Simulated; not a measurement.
# As4Se4I4, r2SCAN: a self-consistent calculation at fixed positions

Program: an electronic-structure code (development build), plane waves with its own PAW datasets. The cell is a slab in vacuum. It was generated, and needn't be a real material.

## Input

Lengths are in Å, energies in eV and positions fractional. Keys for the starting density, mixing and convergence are left out.

```yaml
crystal:
  lattice:
    - [8.405922, 0.0, 0.0]
    - [0.741934, 9.921707, 0.0]
    - [0.0, 0.0, 19.74491666]
  atoms:
    - { symbol: As, position: [0.900845, 0.132089, 0.43049055] }
    - { symbol: As, position: [0.635142, 0.605916, 0.54694324] }
    - { symbol: As, position: [0.391474, 0.405419, 0.43564214] }
    - { symbol: As, position: [0.117693, 0.897869, 0.53891665] }
    - { symbol: Se, position: [0.169282, 0.059164, 0.4678749] }
    - { symbol: Se, position: [0.318998, 0.545168, 0.54886251] }
    - { symbol: Se, position: [0.635779, 0.448665, 0.46051459] }
    - { symbol: Se, position: [0.756785, 0.959246, 0.54596332] }
    - { symbol: I, position: [0.446986, 0.79822, 0.44149435] }
    - { symbol: I, position: [0.997133, 0.337341, 0.56552034] }
    - { symbol: I, position: [0.975691, 0.678895, 0.46024777] }
    - { symbol: I, position: [0.495628, 0.167701, 0.56950945] }
kpoints:
  mp_grid: { grid: [2, 2, 1], shift: [0.0, 0.0, 0.0] }
magnetization:
  spin_polarized: false
scf:
  occupations: { method: cold, width: 0.0133 }
  lower_state_search: "off"
hamiltonian:
  pseudopotentials: { kind: paw }
  xc: r2scan
efield:
  axis: 3
  dipole_correction: true
basis:
  ecutwfc: 500
```

## Result

- Free energy: -71476.3516 eV per cell, -5956.3626 eV per atom (its zero depends on the PAW datasets)
- Energy extrapolated to zero smearing: -71476.3509 eV per cell
- Valence electrons: 192
- k-points at the start of the run: 4
- Spin: not polarised

Electrons near each atom are the smooth valence density's integral over a sphere (radii in Å: As 1.40, Se 1.40, I 1.40). The spheres may overlap, only waves up to 11 Å⁻¹ are summed, and the values aren't ionic charges.

| Atom | Electrons |
|---|---|
| As 1 | 13.57 |
| As 2 | 13.68 |
| As 3 | 13.89 |
| As 4 | 13.81 |
| Se 5 | 15.09 |
| Se 6 | 14.71 |
| Se 7 | 15.20 |
| Se 8 | 14.56 |
| I 9 | 14.99 |
| I 10 | 14.98 |
| I 11 | 14.98 |
| I 12 | 14.96 |

Long-wave Fourier components of the smooth valence density, as the integral over the cell of the density times exp(-iG·r), in electrons:

| h k l | d, Å | Re | Im |
|---|---|---|---|
| 0 0 1 | 19.745 | -179 | 1.72 |
| 0 1 0 | 9.922 | -4.71 | -1.27 |
| 0 0 2 | 9.873 | 144 | -2.93 |
| 0 1 1 | 8.865 | 8.20 | -0.06 |
| 0 1 -1 | 8.865 | 0.59 | -1.14 |
| 1 0 0 | 8.383 | -5.97 | -2.90 |
| 1 0 1 | 7.716 | 2.99 | 2.60 |
| 1 0 -1 | 7.716 | 6.88 | 3.16 |
| 0 1 2 | 6.998 | -9.41 | 4.25 |
| 0 1 -2 | 6.998 | 2.50 | 6.62 |
| 1 1 0 | 6.652 | 28.8 | -3.90 |
| 0 0 3 | 6.582 | -94.4 | 3.36 |
| 1 0 2 | 6.390 | 1.50 | -2.34 |
| 1 0 -2 | 6.390 | -5.73 | -3.30 |

This state isn't known to be the ground state.
